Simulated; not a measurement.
# Ba2S6Ta2, PBE: a self-consistent calculation at fixed positions

Program: an electronic-structure code (development build), plane waves with its own PAW datasets. The cell is strained, with displaced atoms. It was generated, and needn't be a real material.

## Input

Lengths are in Å, energies in eV and positions fractional. Keys for the starting density, mixing and convergence are left out.

```yaml
crystal:
  lattice:
    - [7.133423, -0.025916, -0.122699]
    - [-3.589155, 6.030564, -0.012138]
    - [-0.102948, -0.071197, 5.831468]
  atoms:
    - { symbol: Ba, position: [0.329023, 0.666691, 0.744893] }
    - { symbol: Ba, position: [0.656842, 0.331099, 0.251069] }
    - { symbol: S, position: [0.172552, 0.336499, 0.260234] }
    - { symbol: S, position: [0.820547, 0.16791, 0.758385] }
    - { symbol: S, position: [0.65627, 0.832481, 0.260248] }
    - { symbol: S, position: [0.826251, 0.662884, 0.748078] }
    - { symbol: S, position: [0.167851, 0.83064, 0.237997] }
    - { symbol: S, position: [0.342374, 0.166741, 0.758508] }
    - { symbol: Ta, position: [0.989687, 0.995745, 0.99497] }
    - { symbol: Ta, position: [0.997822, 0.99358, 0.482273] }
kpoints:
  mp_grid: { grid: [3, 3, 3], shift: [0.0, 0.0, 0.0] }
magnetization:
  spin_polarized: false
scf:
  occupations: { method: fermi_dirac, width: 0.0701 }
  lower_state_search: "off"
hamiltonian:
  pseudopotentials: { kind: paw }
  xc: pbe
basis:
  ecutwfc: 420
```

## Result

- Free energy: -37190.7792 eV per cell, -3719.0779 eV per atom (its zero depends on the PAW datasets)
- Energy extrapolated to zero smearing: -37190.7629 eV per cell
- Valence electrons: 82
- k-points at the start of the run: 14
- Spin: not polarised

Electrons near each atom are the smooth valence density's integral over a sphere (radii in Å: Ba 1.40, S 1.32, Ta 1.40). The spheres may overlap, only waves up to 11 Å⁻¹ are summed, and the values aren't ionic charges.

| Atom | Electrons |
|---|---|
| Ba 1 | 7.28 |
| Ba 2 | 7.28 |
| S 3 | 5.41 |
| S 4 | 5.35 |
| S 5 | 5.40 |
| S 6 | 5.42 |
| S 7 | 5.39 |
| S 8 | 5.34 |
| Ta 9 | 11.17 |
| Ta 10 | 11.18 |

Long-wave Fourier components of the smooth valence density, as its integral over the cell times exp(-iG·r), in electrons:

| h k l | d, Å | Re | Im |
|---|---|---|---|
| 1 -1 0 | 6.156 | 18.5 | -0.32 |
| 1 0 0 | 6.112 | 17.6 | 0.66 |
| 0 1 0 | 6.016 | 18.8 | 0.64 |
| 0 0 1 | 5.827 | -0.01 | -0.78 |
| 1 0 -1 | 4.310 | -1.51 | 0.89 |
| 1 -1 -1 | 4.270 | 1.83 | 1.03 |
| 0 1 -1 | 4.238 | 2.84 | 0.34 |
| 1 -1 1 | 4.195 | -2.40 | -1.52 |
| 0 1 1 | 4.135 | -1.63 | -1.12 |
| 1 0 1 | 4.131 | 1.90 | -0.28 |
| 2 -1 0 | 3.565 | 17.5 | 0.97 |
| 1 -2 0 | 3.508 | 17.2 | -0.36 |
| 1 1 0 | 3.484 | 17.0 | 1.76 |
| 2 -1 -1 | 3.090 | -0.42 | 1.32 |

This state isn't known to be the ground state.
